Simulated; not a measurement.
# Ge2PrPd2, PBEsol: a self-consistent calculation at fixed positions

Program: an electronic-structure code (development build), plane waves with its own PAW datasets. The cell is a known structure type with other elements put in, then strained and with its atoms displaced. It was generated, and needn't be a real material.

## Input

Lengths are in Å, energies in eV and positions fractional. Keys for the starting density, mixing and convergence are left out.

```yaml
crystal:
  lattice:
    - [0.001922, 4.219833, 0.002581]
    - [4.212701, 0.001922, 0.03619]
    - [2.064297, 2.10781, -5.031064]
  atoms:
    - { symbol: Ge, position: [0.39542, 0.388035, 0.263235] }
    - { symbol: Ge, position: [0.640222, 0.577578, 0.76442] }
    - { symbol: Pr, position: [0.993244, 0.971186, 0.99184] }
    - { symbol: Pd, position: [0.777194, 0.239065, 0.512758] }
    - { symbol: Pd, position: [0.281398, 0.772061, 0.473517] }
kpoints:
  mp_grid: { grid: [5, 5, 4], shift: [0.5, 0.0, 0.0] }
magnetization:
  spin_polarized: false
scf:
  occupations: { method: fermi_dirac, width: 0.0143 }
  lower_state_search: "off"
hamiltonian:
  pseudopotentials: { kind: paw }
  xc: pbesol
basis:
  ecutwfc: 420
```

## Result

- Free energy: -29164.8878 eV per cell, -5832.9776 eV per atom (its zero depends on the PAW datasets)
- Energy extrapolated to zero smearing: -29164.8832 eV per cell
- Valence electrons: 77
- k-points at the start of the run: 51
- Spin: not polarised

Electrons near each atom are the smooth valence density's integral over a sphere (radii in Å: Ge 1.40, Pr 1.40, Pd 1.40). The spheres may overlap, only waves up to 11 Å⁻¹ are summed, and the values aren't ionic charges.

| Atom | Electrons |
|---|---|
| Ge 1 | 13.49 |
| Ge 2 | 13.32 |
| Pr 3 | 10.42 |
| Pd 4 | 17.64 |
| Pd 5 | 17.60 |

Long-wave Fourier components of the smooth valence density, as the integral over the cell of the density times exp(-iG·r), in electrons:

| h k l | d, Å | Re | Im |
|---|---|---|---|
| 0 0 1 | 5.050 | -20.9 | -0.84 |
| 0 1 0 | 3.912 | -7.81 | -0.67 |
| 1 0 0 | 3.895 | -8.51 | 2.19 |
| 1 0 1 | 3.892 | -10.5 | 4.20 |
| 0 1 1 | 3.864 | -4.49 | 1.49 |
| 1 1 1 | 2.982 | 1.19 | 3.85 |
| 1 -1 0 | 2.980 | 1.07 | -1.47 |
| 0 1 -1 | 2.652 | 9.62 | 2.89 |
| 1 0 -1 | 2.633 | 19.6 | -0.98 |
| 1 0 2 | 2.630 | 21.4 | -3.39 |
| 0 1 2 | 2.608 | 15.9 | 0.13 |
| 1 1 0 | 2.583 | 27.5 | -3.47 |
| 1 -1 1 | 2.579 | 27.0 | -3.41 |
| 1 -1 -1 | 2.554 | 20.9 | -4.24 |

This state isn't known to be the ground state. Spin polarisation was switched off, and a magnetic state may lie much lower.
